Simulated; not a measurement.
# TiLa, LDA: a self-consistent calculation at fixed positions

Program: an electronic-structure code (development build), plane waves with its own PAW datasets. The cell is a known structure type with other elements put in, at an estimated volume. It was generated, and needn't be a real material.

## Input

Lengths are in Å, energies in eV and positions fractional. Keys for the starting density, mixing and convergence are left out.

```yaml
crystal:
  lattice:
    - [3.92140083, 0.0, 0.0]
    - [0.0, 3.92140083, 0.0]
    - [0.0, 0.0, 3.92140083]
  atoms:
    - { symbol: Ti, position: [0.5, 0.5, 0.5] }
    - { symbol: La, position: [0.0, 0.0, 0.0] }
kpoints:
  mp_grid: { grid: [5, 5, 5], shift: [0.0, 0.0, 0.0] }
magnetization:
  spin_polarized: false
scf:
  occupations: { method: fermi_dirac }
  lower_state_search: "off"
hamiltonian:
  pseudopotentials: { kind: paw }
  xc: lda
basis:
  ecutwfc: 420
```

## Result

- Free energy: -8525.2827 eV per cell, -4262.6414 eV per atom (its zero depends on the PAW datasets)
- Energy extrapolated to zero smearing: -8525.2067 eV per cell
- Valence electrons: 23
- k-points at the start of the run: 10
- Spin: not polarised

Electrons near each atom are the smooth valence density's integral over a sphere (radii in Å: Ti 1.40, La 1.40). The spheres may overlap, only waves up to 11 Å⁻¹ are summed, and the values aren't ionic charges.

| Atom | Electrons |
|---|---|
| Ti 1 | 10.57 |
| La 2 | 8.25 |

Long-wave Fourier components of the smooth valence density, as its integral over the cell times exp(-iG·r), in electrons:

| h k l | d, Å | Re | Im |
|---|---|---|---|
| 0 0 1 | 3.921 | -2.87 | 0.00 |
| 0 1 0 | 3.921 | -2.87 | 0.00 |
| 1 0 0 | 3.921 | -2.87 | 0.00 |
| 0 1 1 | 2.773 | 10.2 | 0.00 |
| 0 1 -1 | 2.773 | 10.2 | 0.00 |
| 1 0 1 | 2.773 | 10.2 | 0.00 |
| 1 0 -1 | 2.773 | 10.2 | 0.00 |
| 1 1 0 | 2.773 | 10.2 | 0.00 |
| 1 -1 0 | 2.773 | 10.2 | 0.00 |
| 1 1 1 | 2.264 | -3.35 | 0.00 |
| 1 1 -1 | 2.264 | -3.35 | 0.00 |
| 1 -1 1 | 2.264 | -3.35 | 0.00 |
| 1 -1 -1 | 2.264 | -3.35 | 0.00 |
| 0 0 2 | 1.961 | 6.11 | 0.00 |

This state isn't known to be the ground state.
